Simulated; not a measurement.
# Si4Ce2Ni2, r2SCAN: a self-consistent calculation at fixed positions

Program: an electronic-structure code (development build), plane waves with its own PAW datasets. The cell is a known structure type with other elements put in, at an estimated volume. It was generated, and needn't be a real material.

## Input

Lengths are in Å, energies in eV and positions fractional. Keys for the starting density, mixing and convergence are left out.

```yaml
crystal:
  lattice:
    - [4.137024, 0.0, 0.0]
    - [2.068512, -8.175385, 0.0]
    - [0.0, 0.0, -4.099257]
  atoms:
    - { symbol: Si, position: [0.4572, 0.0856, 0.75] }
    - { symbol: Si, position: [0.5428, 0.9144, 0.25] }
    - { symbol: Ce, position: [0.1087, 0.7826, 0.75] }
    - { symbol: Ce, position: [0.8913, 0.2174, 0.25] }
    - { symbol: Si, position: [0.7483, 0.5034, 0.75] }
    - { symbol: Si, position: [0.2517, 0.4966, 0.25] }
    - { symbol: Ni, position: [0.3179, 0.3642, 0.75] }
    - { symbol: Ni, position: [0.6821, 0.6358, 0.25] }
kpoints:
  mp_grid: { grid: [5, 3, 5], shift: [0.5, 0.5, 0.5] }
magnetization:
  spin_polarized: false
scf:
  occupations: { method: fermi_dirac, width: 0.0934 }
  lower_state_search: standard
hamiltonian:
  pseudopotentials: { kind: paw }
  xc: r2scan
basis:
  ecutwfc: 500
```

## Result

- Free energy: -27432.9493 eV per cell, -3429.1187 eV per atom (its zero depends on the PAW datasets)
- Energy extrapolated to zero smearing: -27432.8257 eV per cell
- Valence electrons: 76
- k-points at the start of the run: 24
- Spin: not polarised

Electrons near each atom are the smooth valence density's integral over a sphere (radii in Å: Si 1.40, Ce 1.40, Ni 1.38). The spheres may overlap, only waves up to 11 Å⁻¹ are summed, and the values aren't ionic charges.

| Atom | Electrons |
|---|---|
| Si 1 | 3.51 |
| Si 2 | 3.51 |
| Ce 3 | 9.35 |
| Ce 4 | 9.35 |
| Si 5 | 3.60 |
| Si 6 | 3.60 |
| Ni 7 | 18.19 |
| Ni 8 | 18.19 |

Long-wave Fourier components of the smooth valence density, as its integral over the cell times exp(-iG·r), in electrons:

| h k l | d, Å | Re | Im |
|---|---|---|---|
| 0 1 0 | 8.175 | -19.4 | 0.00 |
| 0 2 0 | 4.088 | -10.9 | 0.00 |
| 1 0 0 | 4.011 | -6.04 | 0.00 |
| 1 1 0 | 4.011 | -6.04 | 0.00 |
| 0 1 1 | 3.664 | 12.3 | 0.00 |
| 0 1 -1 | 3.664 | -12.3 | 0.00 |
| 1 2 0 | 3.295 | 20.7 | 0.00 |
| 1 -1 0 | 3.295 | 20.7 | 0.00 |
| 0 2 1 | 2.894 | -28.1 | 0.00 |
| 0 2 -1 | 2.894 | 28.1 | 0.00 |
| 1 0 1 | 2.867 | 28.1 | 0.00 |
| 1 0 -1 | 2.867 | -28.1 | 0.00 |
| 1 1 1 | 2.867 | -28.1 | 0.00 |
| 1 1 -1 | 2.867 | 28.1 | 0.00 |

This state isn't known to be the ground state.
